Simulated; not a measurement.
# CsEuCl3, HSE06: a self-consistent calculation at fixed positions

Program: an electronic-structure code (development build), plane waves with its own PAW datasets. The cell is strained, with displaced atoms. It was generated, and needn't be a real material.

## Input

Lengths are in Å, energies in eV and positions fractional. Keys for the starting density, mixing and convergence are left out.

```yaml
crystal:
  lattice:
    - [5.505658, -0.120116, -0.046486]
    - [-0.120116, 5.681155, 0.053679]
    - [-0.046744, 0.053977, 5.63175]
  atoms:
    - { symbol: Cs, position: [0.008213, 0.996004, 0.996734], spin: 0.0 }
    - { symbol: Eu, position: [0.506264, 0.495972, 0.512021], spin: 7.0 }
    - { symbol: Cl, position: [0.497711, 0.508742, 0.984772], spin: 0.0 }
    - { symbol: Cl, position: [0.006307, 0.495244, 0.511717], spin: 0.0 }
    - { symbol: Cl, position: [0.505741, 0.001437, 0.497541], spin: 0.0 }
kpoints:
  mp_grid: { grid: [3, 3, 3], shift: [0, 0, 0] }
magnetization:
  spin_polarized: true
scf:
  occupations: { method: fermi_dirac }
hamiltonian:
  pseudopotentials: { kind: paw }
  xc: hse06
basis:
  ecutwfc: 420
```

## Result

- Free energy: -17696.6666 eV per cell, -3539.3333 eV per atom (its zero depends on the PAW datasets)
- Energy extrapolated to zero smearing: -17696.6666 eV per cell
- Valence electrons: 47
- k-points at the start of the run: 14
- Spin: collinear
- Total spin moment of the cell: about 7.0 μB

Electrons near each atom are the smooth valence density's integral over a sphere (radii in Å: Cs 1.40, Eu 1.40, Cl 1.28). The spheres may overlap, only waves up to 11 Å⁻¹ are summed, and the values aren't ionic charges. The spin moments are the program's own, from other spheres that don't overlap.

| Atom | Electrons | Spin moment, μB |
|---|---|---|
| Cs 1 | 6.67 | 0.00 |
| Eu 2 | 14.89 | 6.83 |
| Cl 3 | 6.28 | -0.01 |
| Cl 4 | 6.29 | -0.01 |
| Cl 5 | 6.26 | -0.01 |

Long-wave Fourier components of the smooth valence density, as its integral over the cell times exp(-iG·r), in electrons:

| h k l | d, Å | Re | Im |
|---|---|---|---|
| 0 1 0 | 5.676 | -13.6 | -0.10 |
| 0 0 1 | 5.630 | -13.6 | 2.10 |
| 1 0 0 | 5.501 | -13.5 | 0.12 |
| 1 -1 0 | 4.038 | 11.8 | -0.33 |
| 0 1 1 | 4.035 | 11.8 | -0.85 |
| 1 0 -1 | 3.967 | 11.7 | 0.09 |
| 0 1 -1 | 3.961 | 11.7 | 2.59 |
| 1 0 1 | 3.904 | 11.5 | -1.59 |
| 1 1 0 | 3.869 | 11.5 | -0.21 |
| 1 -1 -1 | 3.321 | 5.15 | -0.74 |
| 1 -1 1 | 3.243 | 4.84 | 1.32 |
| 1 1 1 | 3.191 | 4.64 | 0.69 |
| 1 1 -1 | 3.187 | 4.56 | -1.32 |
| 0 2 0 | 2.838 | 21.9 | 0.38 |

This state isn't known to be the ground state.
